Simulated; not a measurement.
# Al2W2O8, a composed functional: a self-consistent calculation at fixed positions

Program: an electronic-structure code (development build), plane waves with its own PAW datasets. The cell is strained, with displaced atoms. It was generated, and needn't be a real material.

## Input

Lengths are in Å, energies in eV and positions fractional. Keys for the starting density, mixing and convergence are left out.

```yaml
crystal:
  lattice:
    - [4.535963, 2.950763, -0.081617]
    - [4.483458, -2.867298, -0.06767]
    - [0.255148, 0.012762, -4.657658]
  atoms:
    - { symbol: Al, position: [0.253109, 0.26881, 0.494604] }
    - { symbol: Al, position: [0.744489, 0.74039, 0.488651] }
    - { symbol: W, position: [0.767301, 0.239629, 0.993136] }
    - { symbol: W, position: [0.226921, 0.777549, 0.990914] }
    - { symbol: O, position: [0.409407, 0.884271, 0.707869] }
    - { symbol: O, position: [0.085701, 0.604451, 0.289374] }
    - { symbol: O, position: [0.617857, 0.096918, 0.297201] }
    - { symbol: O, position: [0.919563, 0.3883, 0.697385] }
    - { symbol: O, position: [0.104053, 0.114303, 0.218195] }
    - { symbol: O, position: [0.885128, 0.891883, 0.802869] }
    - { symbol: O, position: [0.397222, 0.405871, 0.793685] }
    - { symbol: O, position: [0.604584, 0.592385, 0.180016] }
kpoints:
  mp_grid: { grid: [4, 4, 4], shift: [0.5, 0.0, 0.0] }
magnetization:
  spin_polarized: false
scf:
  occupations: { method: fermi_dirac }
  lower_state_search: "off"
hamiltonian:
  pseudopotentials: { kind: paw }
  xc: { exchange: b88, correlation: lda }
basis:
  ecutwfc: 420
```

## Result

- Free energy: -26743.4964 eV per cell, -2228.6247 eV per atom (its zero depends on the PAW datasets)
- Energy extrapolated to zero smearing: -26743.4947 eV per cell
- Valence electrons: 82
- k-points at the start of the run: 32
- Spin: not polarised

Electrons near each atom are the smooth valence density's integral over a sphere (radii in Å: Al 1.40, W 1.40, O 0.95). The spheres may overlap, only waves up to 11 Å⁻¹ are summed, and the values aren't ionic charges.

| Atom | Electrons |
|---|---|
| Al 1 | 3.36 |
| Al 2 | 3.31 |
| W 3 | 13.48 |
| W 4 | 13.43 |
| O 5 | 5.93 |
| O 6 | 5.93 |
| O 7 | 5.91 |
| O 8 | 5.94 |
| O 9 | 5.85 |
| O 10 | 5.88 |
| O 11 | 5.82 |
| O 12 | 5.85 |

Long-wave Fourier components of the smooth valence density, as its integral over the cell times exp(-iG·r), in electrons:

| h k l | d, Å | Re | Im |
|---|---|---|---|
| 1 0 0 | 4.926 | 3.20 | 0.96 |
| 0 1 0 | 4.846 | 1.51 | -0.04 |
| 0 0 1 | 4.653 | 18.2 | 0.89 |
| 1 1 0 | 4.498 | 16.4 | -0.55 |
| 1 0 1 | 3.457 | 1.88 | -0.48 |
| 0 1 1 | 3.416 | 0.32 | 0.72 |
| 1 1 1 | 3.356 | 20.3 | 0.14 |
| 1 0 -1 | 3.313 | 0.31 | 1.53 |
| 0 1 -1 | 3.299 | 2.20 | 1.09 |
| 1 1 -1 | 3.125 | 19.0 | -1.11 |
| 1 -1 0 | 2.909 | -12.6 | 1.10 |
| 2 1 0 | 2.685 | -1.63 | 0.08 |
| 1 2 0 | 2.646 | 0.42 | -0.08 |
| 1 -1 1 | 2.471 | -3.57 | -1.56 |

This state isn't known to be the ground state.
